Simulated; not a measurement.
# Br6TeCs2, a composed functional: a self-consistent calculation at fixed positions

Program: an electronic-structure code (development build), plane waves with its own PAW datasets. The cell is a known structure type with other elements put in, at an estimated volume, with no exact symmetry. It was generated, and needn't be a real material.

## Input

Lengths are in Å, energies in eV and positions fractional. Keys for the starting density, mixing and convergence are left out.

```yaml
crystal:
  lattice:
    - [0.14125416, 5.47199695, 5.36917113]
    - [5.52085072, 0.10508029, 5.405345]
    - [5.58677403, 5.57409414, 0.03915697]
  atoms:
    - { symbol: Br, position: [0.762872, 0.263925, 0.206819] }
    - { symbol: Br, position: [0.226543, 0.77924, 0.221327] }
    - { symbol: Br, position: [0.27577, 0.720927, 0.772591] }
    - { symbol: Br, position: [0.756071, 0.238997, 0.754197] }
    - { symbol: Br, position: [0.234821, 0.224566, 0.763947] }
    - { symbol: Br, position: [0.755387, 0.760191, 0.242591] }
    - { symbol: Te, position: [0.033146, 0.009957, 0.972579] }
    - { symbol: Cs, position: [0.232987, 0.275503, 0.243478] }
    - { symbol: Cs, position: [0.746463, 0.738851, 0.762708] }
kpoints:
  mp_grid: { grid: [3, 3, 3], shift: [0.5, 0.5, 0.5] }
magnetization:
  spin_polarized: false
scf:
  occupations: { method: fermi_dirac, width: 0.0414 }
  lower_state_search: "off"
hamiltonian:
  pseudopotentials: { kind: paw }
  xc: { exchange: rpbe, correlation: lyp }
basis:
  ecutwfc: 420
```

## Result

- Free energy: -35079.6963 eV per cell, -3897.7440 eV per atom (its zero depends on the PAW datasets)
- Energy extrapolated to zero smearing: -35079.6963 eV per cell
- Valence electrons: 76
- k-points at the start of the run: 14
- Spin: not polarised

Electrons near each atom are the smooth valence density's integral over a sphere (radii in Å: Br 1.40, Te 1.40, Cs 1.40). The spheres may overlap, only waves up to 11 Å⁻¹ are summed, and the values aren't ionic charges.

| Atom | Electrons |
|---|---|
| Br 1 | 6.11 |
| Br 2 | 6.20 |
| Br 3 | 6.10 |
| Br 4 | 6.11 |
| Br 5 | 6.34 |
| Br 6 | 6.11 |
| Te 7 | 14.22 |
| Cs 8 | 6.69 |
| Cs 9 | 6.69 |

Long-wave Fourier components of the smooth valence density, as the integral over the cell of the density times exp(-iG·r), in electrons:

| h k l | d, Å | Re | Im |
|---|---|---|---|
| 1 1 1 | 6.389 | 17.1 | -0.87 |
| 0 0 1 | 6.328 | 18.6 | 2.40 |
| 0 1 0 | 6.230 | 13.2 | -0.74 |
| 1 0 0 | 6.174 | 15.1 | -2.27 |
| 0 1 1 | 5.480 | 11.5 | 1.52 |
| 1 0 1 | 5.468 | 11.5 | -2.90 |
| 1 1 0 | 5.367 | 11.2 | -5.35 |
| 1 1 2 | 3.946 | 12.4 | -0.75 |
| 1 2 1 | 3.861 | 11.6 | -3.20 |
| 2 1 1 | 3.830 | 11.2 | -5.55 |
| 0 1 -1 | 3.830 | 11.1 | -2.39 |
| 1 0 -1 | 3.808 | 11.0 | -2.46 |
| 1 -1 0 | 3.799 | 11.6 | -0.30 |
| 1 2 2 | 3.345 | 9.66 | 0.21 |

This state isn't known to be the ground state.
